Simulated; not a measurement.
# Ce4Ni4In4, PBE: a self-consistent calculation at fixed positions

Program: an electronic-structure code (development build), plane waves with its own PAW datasets. The cell is a known structure type with other elements put in, then strained and with its atoms displaced. It was generated, and needn't be a real material.

## Input

Lengths are in Å, energies in eV and positions fractional. Keys for the starting density, mixing and convergence are left out.

```yaml
crystal:
  lattice:
    - [7.548078, 0.061658, -0.032001]
    - [0.062271, 7.737437, -0.140993]
    - [-0.019522, -0.085164, 4.611141]
  atoms:
    - { symbol: Ce, position: [0.472901, 0.175325, 0.781141] }
    - { symbol: Ce, position: [0.528174, 0.810483, 0.25113] }
    - { symbol: Ce, position: [0.010771, 0.697637, 0.258353] }
    - { symbol: Ce, position: [0.967879, 0.334127, 0.749172] }
    - { symbol: Ni, position: [0.706481, 0.575306, 0.761366] }
    - { symbol: Ni, position: [0.320165, 0.423628, 0.257873] }
    - { symbol: Ni, position: [0.804732, 0.110007, 0.254878] }
    - { symbol: Ni, position: [0.184671, 0.916591, 0.711715] }
    - { symbol: In, position: [0.811429, 0.878767, 0.762548] }
    - { symbol: In, position: [0.164135, 0.096534, 0.27105] }
    - { symbol: In, position: [0.698094, 0.406158, 0.254135] }
    - { symbol: In, position: [0.314689, 0.617293, 0.74428] }
kpoints:
  mp_grid: { grid: [3, 3, 4], shift: [0.0, 0.0, 0.5] }
magnetization:
  spin_polarized: false
scf:
  occupations: { method: fermi_dirac }
  lower_state_search: "off"
hamiltonian:
  pseudopotentials: { kind: paw }
  xc: pbe
basis:
  ecutwfc: 420
```

## Result

- Free energy: -72056.0002 eV per cell, -6004.6667 eV per atom (its zero depends on the PAW datasets)
- Energy extrapolated to zero smearing: -72055.5121 eV per cell
- Valence electrons: 172
- k-points at the start of the run: 18
- Spin: not polarised

Electrons near each atom are the smooth valence density's integral over a sphere (radii in Å: Ce 1.40, Ni 1.38, In 1.40). The spheres may overlap, only waves up to 11 Å⁻¹ are summed, and the values aren't ionic charges.

| Atom | Electrons |
|---|---|
| Ce 1 | 9.28 |
| Ce 2 | 9.33 |
| Ce 3 | 9.35 |
| Ce 4 | 9.38 |
| Ni 5 | 17.63 |
| Ni 6 | 17.38 |
| Ni 7 | 17.52 |
| Ni 8 | 17.57 |
| In 9 | 11.65 |
| In 10 | 11.62 |
| In 11 | 11.74 |
| In 12 | 11.63 |

Long-wave Fourier components of the smooth valence density, as the integral over the cell of the density times exp(-iG·r), in electrons:

| h k l | d, Å | Re | Im |
|---|---|---|---|
| 0 1 0 | 7.733 | -2.78 | 1.56 |
| 1 0 0 | 7.547 | 2.83 | 4.00 |
| 1 1 0 | 5.445 | 22.4 | -4.15 |
| 1 -1 0 | 5.358 | 16.7 | -4.53 |
| 0 0 1 | 4.609 | -4.10 | -0.58 |
| 0 1 -1 | 4.024 | 27.0 | -1.40 |
| 1 0 -1 | 3.947 | -4.19 | 5.00 |
| 1 0 1 | 3.919 | -2.48 | 7.44 |
| 0 1 1 | 3.897 | -33.4 | -0.73 |
| 0 2 0 | 3.866 | 19.0 | -0.75 |
| 2 0 0 | 3.774 | -44.5 | 3.33 |
| 1 1 -1 | 3.574 | -25.7 | 8.40 |
| 1 -1 1 | 3.529 | 25.7 | 0.64 |
| 1 1 1 | 3.464 | 16.6 | -3.19 |

This state isn't known to be the ground state. Spin polarisation was switched off, and a magnetic state may lie much lower.
